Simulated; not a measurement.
# ErSb, PBE: a self-consistent calculation at fixed positions

Program: an electronic-structure code (development build), plane waves with its own PAW datasets. The cell is a known structure type with other elements put in, at an estimated volume. It was generated, and needn't be a real material.

## Input

Lengths are in Å, energies in eV and positions fractional. Keys for the starting density, mixing and convergence are left out.

```yaml
crystal:
  lattice:
    - [0.0, 3.07681, 3.07681]
    - [3.07681, 0.0, 3.07681]
    - [3.07681, 3.07681, 0.0]
  atoms:
    - { symbol: Er, position: [0.0, 0.0, 0.0] }
    - { symbol: Sb, position: [0.5, 0.5, 0.5] }
kpoints:
  mp_grid: { grid: [5, 5, 5], shift: [0.0, 0.0, 0.0] }
magnetization:
  spin_polarized: false
scf:
  occupations: { method: cold, width: 0.1945 }
  lower_state_search: "off"
hamiltonian:
  pseudopotentials: { kind: paw }
  xc: pbe
basis:
  ecutwfc: 420
```

## Result

- Free energy: -18572.0439 eV per cell, -9286.0219 eV per atom (its zero depends on the PAW datasets)
- Energy extrapolated to zero smearing: -18572.0336 eV per cell
- Valence electrons: 37
- k-points at the start of the run: 10
- Spin: not polarised

Electrons near each atom are the smooth valence density's integral over a sphere (radii in Å: Er 1.40, Sb 1.40). The spheres may overlap, only waves up to 11 Å⁻¹ are summed, and the values aren't ionic charges.

| Atom | Electrons |
|---|---|
| Er 1 | 19.99 |
| Sb 2 | 13.28 |

Long-wave Fourier components of the smooth valence density, as its integral over the cell times exp(-iG·r), in electrons:

| h k l | d, Å | Re | Im |
|---|---|---|---|
| 1 1 1 | 3.553 | 5.85 | 0.00 |
| 0 0 1 | 3.553 | 5.85 | 0.00 |
| 0 1 0 | 3.553 | 5.85 | 0.00 |
| 1 0 0 | 3.553 | 5.85 | 0.00 |
| 0 1 1 | 3.077 | 23.8 | 0.00 |
| 1 0 1 | 3.077 | 23.8 | 0.00 |
| 1 1 0 | 3.077 | 23.8 | 0.00 |
| 0 1 -1 | 2.176 | 17.7 | 0.00 |
| 1 0 -1 | 2.176 | 17.7 | 0.00 |
| 1 1 2 | 2.176 | 17.7 | 0.00 |
| 1 2 1 | 2.176 | 17.7 | 0.00 |
| 1 -1 0 | 2.176 | 17.7 | 0.00 |
| 2 1 1 | 2.176 | 17.7 | 0.00 |
| 0 1 2 | 1.855 | 4.13 | 0.00 |

This state isn't known to be the ground state.
